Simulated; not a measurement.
# Mo2Au, r2SCAN: a self-consistent calculation at fixed positions

Program: an electronic-structure code (development build), plane waves with its own PAW datasets. The cell is a known structure type with other elements put in, at an estimated volume. It was generated, and needn't be a real material.

## Input

Lengths are in Å, energies in eV and positions fractional. Keys for the starting density, mixing and convergence are left out.

```yaml
crystal:
  lattice:
    - [0.0, 3.44216, 0.0]
    - [3.44216, 0.0, 0.0]
    - [1.72108, 1.72108, -4.415956]
  atoms:
    - { symbol: Mo, position: [0.333, 0.333, 0.334] }
    - { symbol: Mo, position: [0.667, 0.667, 0.666] }
    - { symbol: Au, position: [0.0, 0.0, 0.0] }
kpoints:
  mp_grid: { grid: [6, 6, 4], shift: [0.5, 0.5, 0.0] }
magnetization:
  spin_polarized: false
scf:
  occupations: { method: gaussian, width: 0.0141 }
  lower_state_search: "off"
hamiltonian:
  pseudopotentials: { kind: paw }
  xc: r2scan
basis:
  ecutwfc: 500
```

## Result

- Free energy: -23097.4075 eV per cell, -7699.1358 eV per atom (its zero depends on the PAW datasets)
- Energy extrapolated to zero smearing: -23097.4072 eV per cell
- Valence electrons: 47
- k-points at the start of the run: 45
- Spin: not polarised

Electrons near each atom are the smooth valence density's integral over a sphere (radii in Å: Mo 1.40, Au 1.40). The spheres may overlap, only waves up to 11 Å⁻¹ are summed, and the values aren't ionic charges.

| Atom | Electrons |
|---|---|
| Mo 1 | 12.49 |
| Mo 2 | 12.49 |
| Au 3 | 18.08 |

Long-wave Fourier components of the smooth valence density, as its integral over the cell times exp(-iG·r), in electrons:

| h k l | d, Å | Re | Im |
|---|---|---|---|
| 0 0 1 | 4.416 | 4.52 | 0.00 |
| 0 1 0 | 3.207 | 4.23 | 0.00 |
| 0 1 1 | 3.207 | 4.23 | 0.00 |
| 1 0 0 | 3.207 | 4.23 | 0.00 |
| 1 0 1 | 3.207 | 4.23 | 0.00 |
| 1 1 1 | 2.434 | 21.2 | 0.00 |
| 1 -1 0 | 2.434 | 21.2 | 0.00 |
| 0 1 2 | 2.237 | 18.7 | 0.00 |
| 0 1 -1 | 2.237 | 18.7 | 0.00 |
| 1 0 2 | 2.237 | 18.7 | 0.00 |
| 1 0 -1 | 2.237 | 18.7 | 0.00 |
| 0 0 2 | 2.208 | 3.43 | 0.00 |
| 1 1 0 | 2.132 | 2.96 | 0.00 |
| 1 1 2 | 2.132 | 2.96 | 0.00 |

This state isn't known to be the ground state.
